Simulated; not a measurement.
# IrMn3N, r2SCAN with spin-orbit coupling: a self-consistent calculation at fixed positions

Program: an electronic-structure code (development build), plane waves with its own PAW datasets. The cell is strained, with displaced atoms. It was generated, and needn't be a real material.

## Input

Lengths are in Å, energies in eV and positions fractional. Keys for the starting density, mixing and convergence are left out.

```yaml
crystal:
  lattice:
    - [3.983648, 0.07062, -0.007851]
    - [0.07062, 3.823561, -0.08479]
    - [-0.007851, -0.08479, 3.863912]
  atoms:
    - { symbol: Ir, position: [0.994651, 0.986972, 0.009772] }
    - { symbol: Mn, position: [0.984546, 0.495145, 0.484126] }
    - { symbol: Mn, position: [0.498401, 0.98493, 0.499507] }
    - { symbol: Mn, position: [0.500346, 0.492262, 0.035829] }
    - { symbol: "N", position: [0.515576, 0.517335, 0.502279] }
kpoints:
  mp_grid: { grid: [5, 5, 5], shift: [0.5, 0.5, 0.5] }
magnetization:
  noncollinear: true
  spin_orbit: true
scf:
  occupations: { method: fermi_dirac, width: 0.1284 }
hamiltonian:
  pseudopotentials: { kind: paw_fr }
  xc: r2scan
basis:
  ecutwfc: 500
```

## Result

- Free energy: -24016.0122 eV per cell, -4803.2024 eV per atom (its zero depends on the PAW datasets)
- Energy extrapolated to zero smearing: -24015.8173 eV per cell
- Valence electrons: 67
- k-points at the start of the run: 63
- Spin: spinor wavefunctions, with every site's spin moment under 0.01 μB

Electrons near each atom are the smooth valence density's integral over a sphere (radii in Å: Ir 1.40, Mn 1.40, N 1.02). The spheres may overlap, only waves up to 11 Å⁻¹ are summed, and the values aren't ionic charges.

| Atom | Electrons |
|---|---|
| Ir 1 | 15.91 |
| Mn 2 | 15.02 |
| Mn 3 | 15.23 |
| Mn 4 | 15.19 |
| N 5 | 5.29 |

Long-wave Fourier components of the smooth valence density, as its integral over the cell times exp(-iG·r), in electrons:

| h k l | d, Å | Re | Im |
|---|---|---|---|
| 1 0 0 | 3.982 | -3.54 | 1.89 |
| 0 0 1 | 3.861 | -3.76 | -4.61 |
| 0 1 0 | 3.819 | -3.56 | 1.61 |
| 1 1 0 | 2.807 | 2.41 | -1.48 |
| 0 1 -1 | 2.777 | 2.63 | -3.31 |
| 1 0 -1 | 2.776 | 2.55 | -1.53 |
| 1 0 1 | 2.768 | 2.76 | -0.18 |
| 1 -1 0 | 2.708 | 2.22 | -0.71 |
| 0 1 1 | 2.657 | 2.16 | 1.81 |
| 1 1 -1 | 2.308 | 29.8 | 5.21 |
| 1 -1 1 | 2.248 | 28.9 | -2.34 |
| 1 1 1 | 2.234 | 28.8 | 2.22 |
| 1 -1 -1 | 2.187 | 28.4 | 0.47 |
| 2 0 0 | 1.991 | 29.8 | 1.54 |

A later search on this cell and these settings reached a state 611 meV per atom lower, so the state above isn't the ground state.
